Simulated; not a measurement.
# Cd3Ta, a composed functional: a self-consistent calculation at fixed positions

Program: an electronic-structure code (development build), plane waves with its own PAW datasets. The cell is a known structure type with other elements put in, at an estimated volume. It was generated, and needn't be a real material.

## Input

Lengths are in Å, energies in eV and positions fractional. Keys for the starting density, mixing and convergence are left out.

```yaml
crystal:
  lattice:
    - [4.354552, 0.0, 0.0]
    - [0.0, 4.354552, 0.0]
    - [0.0, 0.0, 4.247934]
  atoms:
    - { symbol: Cd, position: [0.0, 0.5, 0.5] }
    - { symbol: Cd, position: [0.5, 0.0, 0.5] }
    - { symbol: Cd, position: [0.5, 0.5, 0.0] }
    - { symbol: Ta, position: [0.0, 0.0, 0.0] }
kpoints:
  mp_grid: { grid: [3, 3, 3], shift: [0, 0, 0] }
magnetization:
  spin_polarized: false
scf:
  occupations: { method: fermi_dirac }
hamiltonian:
  pseudopotentials: { kind: paw }
  xc: { exchange: pbesol, correlation: pbesol, exx: { coeff: 0.282 } }
basis:
  ecutwfc: 420
```

## Result

The hybrid ran on the mesh above. Its free energy and density were then corrected to a 4×4×4 mesh, by adding the change that a PBEsol run showed between the two meshes.

- Free energy: -34472.2789 eV per cell, -8618.0697 eV per atom (its zero depends on the PAW datasets)
- Valence electrons: 73
- k-points at the start of the run: 6
- Spin: not polarised

Electrons near each atom are the smooth valence density's integral over a sphere (radii in Å: Cd 1.40, Ta 1.40). The spheres may overlap, only waves up to 11 Å⁻¹ are summed, and the values aren't ionic charges.

| Atom | Electrons |
|---|---|
| Cd 1 | 18.89 |
| Cd 2 | 18.89 |
| Cd 3 | 18.87 |
| Ta 4 | 10.83 |

Long-wave Fourier components of the smooth valence density, as its integral over the cell times exp(-iG·r), in electrons:

| h k l | d, Å | Re | Im |
|---|---|---|---|
| 0 1 0 | 4.355 | -7.18 | 0.00 |
| 1 0 0 | 4.355 | -7.18 | 0.00 |
| 0 0 1 | 4.248 | -7.21 | 0.00 |
| 1 1 0 | 3.079 | -7.16 | 0.00 |
| 1 -1 0 | 3.079 | -7.16 | 0.00 |
| 0 1 1 | 3.041 | -7.14 | 0.00 |
| 0 1 -1 | 3.041 | -7.14 | 0.00 |
| 1 0 1 | 3.041 | -7.14 | 0.00 |
| 1 0 -1 | 3.041 | -7.14 | 0.00 |
| 1 1 1 | 2.493 | 39.9 | 0.00 |
| 1 1 -1 | 2.493 | 39.9 | 0.00 |
| 1 -1 1 | 2.493 | 39.9 | 0.00 |
| 1 -1 -1 | 2.493 | 39.9 | 0.00 |
| 0 2 0 | 2.177 | 34.5 | 0.00 |

This state isn't known to be the ground state.
